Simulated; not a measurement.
# Pt3S4Cs2, PBE: a self-consistent calculation at fixed positions

Program: an electronic-structure code (development build), plane waves with its own PAW datasets. The cell is strained, with displaced atoms. It was generated, and needn't be a real material.

## Input

Lengths are in Å, energies in eV and positions fractional. Keys for the starting density, mixing and convergence are left out.

```yaml
crystal:
  lattice:
    - [-5.611148, 0.027155, 3.327708]
    - [5.595181, 0.020279, 3.300572]
    - [-0.012289, 6.805218, 3.364618]
  atoms:
    - { symbol: Pt, position: [0.982636, 0.980105, 0.015458] }
    - { symbol: S, position: [0.736491, 0.059579, 0.2218] }
    - { symbol: S, position: [0.258138, 0.933286, 0.778793] }
    - { symbol: S, position: [0.939676, 0.251122, 0.764986] }
    - { symbol: S, position: [0.04326, 0.72701, 0.233625] }
    - { symbol: Pt, position: [0.993302, 0.49405, 0.011526] }
    - { symbol: Pt, position: [0.494521, 0.993971, 0.999316] }
    - { symbol: Cs, position: [0.666923, 0.664839, 0.674014] }
    - { symbol: Cs, position: [0.344727, 0.336966, 0.309087] }
kpoints:
  mp_grid: { grid: [4, 4, 3], shift: [0.0, 0.5, 0.0] }
magnetization:
  spin_polarized: false
scf:
  occupations: { method: methfessel_paxton, width: 0.0565 }
  lower_state_search: "off"
hamiltonian:
  pseudopotentials: { kind: paw }
  xc: pbe
basis:
  ecutwfc: 420
```

## Result

- Free energy: -52524.9628 eV per cell, -5836.1070 eV per atom (its zero depends on the PAW datasets)
- Energy extrapolated to zero smearing: -52524.9628 eV per cell
- Valence electrons: 96
- k-points at the start of the run: 24
- Spin: not polarised

Electrons near each atom are the smooth valence density's integral over a sphere (radii in Å: Pt 1.40, S 1.32, Cs 1.40). The spheres may overlap, only waves up to 11 Å⁻¹ are summed, and the values aren't ionic charges.

| Atom | Electrons |
|---|---|
| Pt 1 | 17.16 |
| S 2 | 5.47 |
| S 3 | 5.37 |
| S 4 | 5.28 |
| S 5 | 5.41 |
| Pt 6 | 16.95 |
| Pt 7 | 16.89 |
| Cs 8 | 6.69 |
| Cs 9 | 6.69 |

Long-wave Fourier components of the smooth valence density, as the integral over the cell of the density times exp(-iG·r), in electrons:

| h k l | d, Å | Re | Im |
|---|---|---|---|
| 0 0 1 | 6.781 | 45.6 | -2.95 |
| 1 -1 0 | 5.603 | -10.9 | -0.56 |
| 1 0 1 | 5.293 | 15.3 | -0.94 |
| 0 1 1 | 5.271 | 15.3 | 1.89 |
| 1 0 0 | 5.243 | 16.7 | 2.45 |
| 0 1 0 | 5.227 | 16.5 | 2.04 |
| 1 -1 1 | 4.322 | -19.4 | -0.73 |
| 1 -1 -1 | 4.317 | -18.4 | 0.40 |
| 1 0 2 | 3.569 | 16.3 | -2.72 |
| 0 1 2 | 3.561 | 15.4 | 1.87 |
| 1 0 -1 | 3.523 | 15.8 | 2.86 |
| 0 1 -1 | 3.520 | 16.8 | 0.97 |
| 0 0 2 | 3.390 | 18.8 | -4.56 |
| 1 1 1 | 3.314 | 7.05 | 1.68 |

This state isn't known to be the ground state.
